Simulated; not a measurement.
# Er4As4, PBE: a self-consistent calculation at fixed positions

Program: an electronic-structure code (development build), plane waves with its own PAW datasets. The cell is strained, with displaced atoms. It was generated, and needn't be a real material.

## Input

Lengths are in Å, energies in eV and positions fractional. Keys for the starting density, mixing and convergence are left out.

```yaml
crystal:
  lattice:
    - [-2.913046, 2.978834, 5.840998]
    - [2.650908, -2.834877, 5.63795]
    - [2.778151, 2.90303, -0.029545]
  atoms:
    - { symbol: Er, position: [0.970017, 0.070209, 0.980918] }
    - { symbol: Er, position: [0.018889, 0.447345, 0.450745] }
    - { symbol: Er, position: [0.488477, 0.037392, 0.552876] }
    - { symbol: Er, position: [0.484337, 0.502886, 0.042989] }
    - { symbol: As, position: [0.261129, 0.262865, 0.943947] }
    - { symbol: As, position: [0.233566, 0.765222, 0.489834] }
    - { symbol: As, position: [0.756665, 0.215924, 0.489806] }
    - { symbol: As, position: [0.71681, 0.7016, 0.952198] }
kpoints:
  mp_grid: { grid: [3, 3, 5], shift: [0.5, 0.5, 0.0] }
magnetization:
  spin_polarized: false
scf:
  occupations: { method: fermi_dirac }
  lower_state_search: "off"
hamiltonian:
  pseudopotentials: { kind: paw }
  xc: pbe
basis:
  ecutwfc: 420
```

## Result

- Free energy: -67775.2037 eV per cell, -8471.9005 eV per atom (its zero depends on the PAW datasets)
- Energy extrapolated to zero smearing: -67774.1939 eV per cell
- Valence electrons: 148
- k-points at the start of the run: 23
- Spin: not polarised

Electrons near each atom are the smooth valence density's integral over a sphere (radii in Å: Er 1.40, As 1.40). The spheres may overlap, only waves up to 11 Å⁻¹ are summed, and the values aren't ionic charges.

| Atom | Electrons |
|---|---|
| Er 1 | 20.20 |
| Er 2 | 20.09 |
| Er 3 | 20.22 |
| Er 4 | 20.17 |
| As 5 | 14.60 |
| As 6 | 14.07 |
| As 7 | 14.49 |
| As 8 | 14.10 |

Long-wave Fourier components of the smooth valence density, as its integral over the cell times exp(-iG·r), in electrons:

| h k l | d, Å | Re | Im |
|---|---|---|---|
| 1 0 0 | 6.741 | -2.18 | -2.24 |
| 0 1 0 | 6.427 | -2.33 | -19.4 |
| 1 1 0 | 5.734 | 1.70 | -6.34 |
| 1 -1 0 | 4.016 | -0.30 | 13.9 |
| 0 0 1 | 4.014 | -0.20 | 4.00 |
| 2 1 0 | 3.521 | 9.84 | -4.18 |
| 1 0 1 | 3.492 | -4.67 | -0.79 |
| 0 1 -1 | 3.475 | -10.1 | -12.6 |
| 1 0 -1 | 3.408 | -3.98 | 8.98 |
| 1 2 0 | 3.385 | 11.0 | 7.10 |
| 2 0 0 | 3.371 | 18.1 | 3.20 |
| 0 1 1 | 3.338 | -7.39 | 15.2 |
| 1 1 -1 | 3.314 | 18.0 | 3.20 |
| 1 1 1 | 3.263 | 18.1 | -17.8 |

This state isn't known to be the ground state.
